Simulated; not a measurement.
# RhTb, PBE: a self-consistent calculation at fixed positions

Program: an electronic-structure code (development build), plane waves with its own PAW datasets. The cell is a known structure type with other elements put in, then strained and with its atoms displaced. It was generated, and needn't be a real material.

## Input

Lengths are in Å, energies in eV and positions fractional. Keys for the starting density, mixing and convergence are left out.

```yaml
crystal:
  lattice:
    - [3.435124, 0.014929, 0.058377]
    - [0.014929, 3.447771, -0.052772]
    - [0.058377, -0.052772, 3.463989]
  atoms:
    - { symbol: Rh, position: [0.50243, 0.500022, 0.480243] }
    - { symbol: Tb, position: [0.001081, 0.993411, 0.017541] }
kpoints:
  mp_grid: { grid: [5, 5, 5], shift: [0.0, 0.0, 0.0] }
magnetization:
  spin_polarized: false
scf:
  occupations: { method: tetrahedron }
  lower_state_search: "off"
hamiltonian:
  pseudopotentials: { kind: paw }
  xc: pbe
basis:
  ecutwfc: 420
```

## Result

- Free energy: -16342.4133 eV per cell, -8171.2066 eV per atom (its zero depends on the PAW datasets)
- Valence electrons: 36
- k-points at the start of the run: 63
- Spin: not polarised

Electrons near each atom are the smooth valence density's integral over a sphere (radii in Å: Rh 1.40, Tb 1.40). The spheres may overlap, only waves up to 11 Å⁻¹ are summed, and the values aren't ionic charges.

| Atom | Electrons |
|---|---|
| Rh 1 | 16.17 |
| Tb 2 | 16.99 |

Long-wave Fourier components of the smooth valence density, as its integral over the cell times exp(-iG·r), in electrons:

| h k l | d, Å | Re | Im |
|---|---|---|---|
| 0 0 1 | 3.461 | 0.92 | -2.92 |
| 0 1 0 | 3.446 | 0.89 | 0.54 |
| 1 0 0 | 3.433 | 0.90 | 0.10 |
| 0 1 -1 | 2.481 | 18.5 | 0.38 |
| 1 0 1 | 2.480 | 18.6 | -0.18 |
| 1 1 0 | 2.444 | 18.4 | 0.20 |
| 1 -1 0 | 2.421 | 18.2 | -0.59 |
| 0 1 1 | 2.405 | 18.0 | 0.41 |
| 1 0 -1 | 2.397 | 17.9 | -0.21 |
| 1 -1 1 | 2.028 | 1.04 | -1.97 |
| 1 1 1 | 1.999 | 1.11 | -1.30 |
| 1 1 -1 | 1.994 | 1.08 | 2.03 |
| 1 -1 -1 | 1.943 | 1.13 | 1.34 |
| 0 0 2 | 1.731 | 11.0 | -0.07 |

A later search on this cell and these settings reached a state 25 meV per atom lower, so the state above isn't the ground state.
